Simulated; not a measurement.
# Au2CaS2, PBE: a self-consistent calculation at fixed positions

Program: an electronic-structure code (development build), plane waves with its own PAW datasets. The cell is a known structure type with other elements put in, then strained and with its atoms displaced. It was generated, and needn't be a real material.

## Input

Lengths are in Å, energies in eV and positions fractional. Keys for the starting density, mixing and convergence are left out.

```yaml
crystal:
  lattice:
    - [2.10384, 3.733471, -0.1132]
    - [-1.767236, 3.539132, -0.047411]
    - [-0.108919, -0.153521, 6.769807]
  atoms:
    - { symbol: Au, position: [0.337099, 0.305788, 0.374278] }
    - { symbol: Au, position: [0.677507, 0.649514, 0.630721] }
    - { symbol: Ca, position: [0.994072, 0.976398, 0.995213] }
    - { symbol: S, position: [0.33882, 0.330789, 0.750569] }
    - { symbol: S, position: [0.658818, 0.667682, 0.259057] }
kpoints:
  mp_grid: { grid: [5, 6, 3], shift: [0.0, 0.5, 0.0] }
magnetization:
  spin_polarized: false
scf:
  occupations: { method: fermi_dirac }
  lower_state_search: "off"
hamiltonian:
  pseudopotentials: { kind: paw }
  xc: pbe
basis:
  ecutwfc: 420
```

## Result

- Free energy: -29921.5731 eV per cell, -5984.3146 eV per atom (its zero depends on the PAW datasets)
- Energy extrapolated to zero smearing: -29921.5701 eV per cell
- Valence electrons: 60
- k-points at the start of the run: 45
- Spin: not polarised

Electrons near each atom are the smooth valence density's integral over a sphere (radii in Å: Au 1.40, Ca 1.40, S 1.32). The spheres may overlap, only waves up to 11 Å⁻¹ are summed, and the values aren't ionic charges.

| Atom | Electrons |
|---|---|
| Au 1 | 18.10 |
| Au 2 | 18.04 |
| Ca 3 | 8.48 |
| S 4 | 5.58 |
| S 5 | 5.64 |

Long-wave Fourier components of the smooth valence density, as its integral over the cell times exp(-iG·r), in electrons:

| h k l | d, Å | Re | Im |
|---|---|---|---|
| 0 0 1 | 6.762 | -15.4 | 0.64 |
| 1 1 0 | 3.621 | -11.6 | -0.23 |
| 1 0 0 | 3.547 | -10.0 | 0.81 |
| 0 0 2 | 3.381 | -1.22 | 0.79 |
| 0 1 0 | 3.277 | -8.77 | -0.80 |
| 1 1 -1 | 3.250 | 5.57 | 0.55 |
| 1 0 -1 | 3.205 | 24.9 | -0.88 |
| 1 1 1 | 3.137 | 24.5 | 3.25 |
| 1 0 1 | 3.080 | 3.13 | 0.71 |
| 0 1 1 | 2.956 | 2.69 | -0.01 |
| 0 1 -1 | 2.942 | 23.0 | 3.98 |
| 1 1 -2 | 2.525 | 23.2 | 2.83 |
| 1 0 -2 | 2.509 | -9.98 | 0.28 |
| 1 1 2 | 2.421 | -9.17 | 0.07 |

This state isn't known to be the ground state.
